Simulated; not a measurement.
# Hg2Sm2Cs2Se6, PBE: a self-consistent calculation at fixed positions

Program: an electronic-structure code (development build), plane waves with its own PAW datasets. The cell is strained, with displaced atoms. It was generated, and needn't be a real material.

## Input

Lengths are in Å, energies in eV and positions fractional. Keys for the starting density, mixing and convergence are left out.

```yaml
crystal:
  lattice:
    - [4.139924, 0.046371, 0.115772]
    - [1.984291, -8.122023, 0.014617]
    - [-0.30027, -0.060743, -11.394644]
  atoms:
    - { symbol: Hg, position: [0.431745, 0.099246, 0.744741] }
    - { symbol: Hg, position: [0.547294, 0.912009, 0.25234] }
    - { symbol: Sm, position: [0.029276, 0.006957, 0.99163] }
    - { symbol: Sm, position: [0.999843, 0.993647, 0.490424] }
    - { symbol: Cs, position: [0.721717, 0.502219, 0.732579] }
    - { symbol: Cs, position: [0.248684, 0.479317, 0.251618] }
    - { symbol: Se, position: [0.375596, 0.228585, 0.972762] }
    - { symbol: Se, position: [0.637067, 0.737195, 0.451491] }
    - { symbol: Se, position: [0.607287, 0.747531, 0.039713] }
    - { symbol: Se, position: [0.428366, 0.21603, 0.542482] }
    - { symbol: Se, position: [0.0697, 0.876826, 0.749875] }
    - { symbol: Se, position: [0.944004, 0.119739, 0.24945] }
kpoints:
  mp_grid: { grid: [5, 3, 2], shift: [0.0, 0.5, 0.0] }
magnetization:
  spin_polarized: false
scf:
  occupations: { method: fermi_dirac }
  lower_state_search: "off"
hamiltonian:
  pseudopotentials: { kind: paw }
  xc: pbe
basis:
  ecutwfc: 420
```

## Result

- Free energy: -88276.6823 eV per cell, -7356.3902 eV per atom (its zero depends on the PAW datasets)
- Energy extrapolated to zero smearing: -88275.8746 eV per cell
- Valence electrons: 186
- k-points at the start of the run: 16
- Spin: not polarised

Electrons near each atom are the smooth valence density's integral over a sphere (radii in Å: Hg 1.40, Sm 1.40, Cs 1.40, Se 1.40). The spheres may overlap, only waves up to 11 Å⁻¹ are summed, and the values aren't ionic charges.

| Atom | Electrons |
|---|---|
| Hg 1 | 18.63 |
| Hg 2 | 18.61 |
| Sm 3 | 13.71 |
| Sm 4 | 13.69 |
| Cs 5 | 6.69 |
| Cs 6 | 6.69 |
| Se 7 | 15.07 |
| Se 8 | 15.01 |
| Se 9 | 14.94 |
| Se 10 | 15.13 |
| Se 11 | 15.03 |
| Se 12 | 15.06 |

Long-wave Fourier components of the smooth valence density, as its integral over the cell times exp(-iG·r), in electrons:

| h k l | d, Å | Re | Im |
|---|---|---|---|
| 0 0 1 | 11.381 | -1.26 | -1.96 |
| 0 1 0 | 8.143 | 70.2 | -1.26 |
| 0 1 1 | 6.654 | 13.0 | -0.62 |
| 0 1 -1 | 6.592 | -13.0 | -1.77 |
| 0 0 2 | 5.691 | 0.42 | -0.19 |
| 0 1 2 | 4.686 | -13.3 | 2.09 |
| 0 1 -2 | 4.643 | -4.64 | -1.58 |
| 0 2 0 | 4.072 | -5.66 | -11.0 |
| 1 0 0 | 4.028 | -22.7 | -1.84 |
| 1 1 0 | 3.987 | -18.8 | -5.00 |
| 1 0 -1 | 3.865 | -18.1 | -6.95 |
| 0 2 1 | 3.846 | 2.66 | 0.97 |
| 1 1 -1 | 3.823 | 14.7 | -7.73 |
| 0 2 -1 | 3.822 | -6.64 | 2.43 |

This state isn't known to be the ground state.
